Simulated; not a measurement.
# Sc2Se6Ag2O2Na5SNi, r2SCAN: a self-consistent calculation at fixed positions

Program: an electronic-structure code (development build), plane waves with its own PAW datasets. The cell is a stack of two films. It was generated, and needn't be a real material.

## Input

Lengths are in Å, energies in eV and positions fractional. Keys for the starting density, mixing and convergence are left out.

```yaml
crystal:
  lattice:
    - [4.278216, 0.01682, -0.008643]
    - [-0.034016, -8.665573, 0.006373]
    - [-0.023165, -0.008446, 11.500952]
  atoms:
    - { symbol: Sc, position: [0.161622, 0.173872, 0.22441] }
    - { symbol: Sc, position: [0.711763, 0.682314, 0.232448] }
    - { symbol: Se, position: [0.701731, 0.173356, 0.413893] }
    - { symbol: Se, position: [0.203919, 0.68257, 0.038616] }
    - { symbol: Ag, position: [0.704011, 0.424258, 0.497863] }
    - { symbol: Ag, position: [0.708453, 0.918296, 0.503778] }
    - { symbol: Se, position: [0.713645, 0.377927, 0.11308] }
    - { symbol: Se, position: [0.215232, 0.866055, 0.339293] }
    - { symbol: Se, position: [0.191605, 0.485457, 0.336163] }
    - { symbol: Se, position: [0.698238, 0.984058, 0.105993] }
    - { symbol: O, position: [0.461855, 0.214308, 0.844451] }
    - { symbol: O, position: [0.435857, 0.783494, 0.854793] }
    - { symbol: Na, position: [0.443295, 0.262768, 0.649291] }
    - { symbol: Na, position: [0.936306, 0.264261, 0.857714] }
    - { symbol: Na, position: [0.471648, 0.761498, 0.655403] }
    - { symbol: Na, position: [0.947747, 0.743736, 0.846412] }
    - { symbol: S, position: [0.958973, 0.502297, 0.648876] }
    - { symbol: Na, position: [0.474038, 0.50703, 0.851225] }
    - { symbol: Ni, position: [0.456035, 0.996966, 0.85368] }
kpoints:
  mp_grid: { grid: [4, 2, 2], shift: [0.0, 0.0, 0.0] }
magnetization:
  spin_polarized: false
scf:
  occupations: { method: fermi_dirac }
  lower_state_search: "off"
hamiltonian:
  pseudopotentials: { kind: paw }
  xc: r2scan
basis:
  ecutwfc: 500
```

## Result

- Free energy: -67696.9493 eV per cell, -3562.9973 eV per atom (its zero depends on the PAW datasets)
- Energy extrapolated to zero smearing: -67696.6931 eV per cell
- Valence electrons: 237
- k-points at the start of the run: 12
- Spin: not polarised

Electrons near each atom are the smooth valence density's integral over a sphere (radii in Å: Sc 1.40, Se 1.40, Ag 1.40, O 0.95, Na 1.40, S 1.32, Ni 1.38). The spheres may overlap, only waves up to 11 Å⁻¹ are summed, and the values aren't ionic charges.

| Atom | Electrons |
|---|---|
| Sc 1 | 9.16 |
| Sc 2 | 9.18 |
| Se 3 | 15.16 |
| Se 4 | 14.82 |
| Ag 5 | 18.36 |
| Ag 6 | 18.01 |
| Se 7 | 14.85 |
| Se 8 | 14.95 |
| Se 9 | 14.93 |
| Se 10 | 14.85 |
| O 11 | 5.61 |
| O 12 | 5.62 |
| Na 13 | 8.40 |
| Na 14 | 8.46 |
| Na 15 | 8.38 |
| Na 16 | 8.61 |
| S 17 | 5.47 |
| Na 18 | 8.26 |
| Ni 19 | 17.70 |

Long-wave Fourier components of the smooth valence density, as its integral over the cell times exp(-iG·r), in electrons:

| h k l | d, Å | Re | Im |
|---|---|---|---|
| 0 0 1 | 11.501 | -4.65 | -15.1 |
| 0 1 0 | 8.665 | 4.73 | 2.87 |
| 0 1 1 | 6.926 | 1.98 | 15.9 |
| 0 1 -1 | 6.916 | 6.10 | 8.13 |
| 0 0 2 | 5.750 | 6.55 | 28.1 |
| 0 1 2 | 4.795 | 0.09 | 12.5 |
| 0 1 -2 | 4.788 | 0.88 | -13.8 |
| 0 2 0 | 4.333 | 3.41 | 26.5 |
| 1 0 0 | 4.278 | -34.5 | 24.2 |
| 0 2 1 | 4.056 | -8.94 | -36.5 |
| 0 2 -1 | 4.053 | -10.9 | -11.3 |
| 1 0 -1 | 4.015 | -2.68 | 6.23 |
| 1 0 1 | 4.004 | 5.27 | -45.7 |
| 1 -1 0 | 3.848 | -43.0 | 1.83 |

This state isn't known to be the ground state.
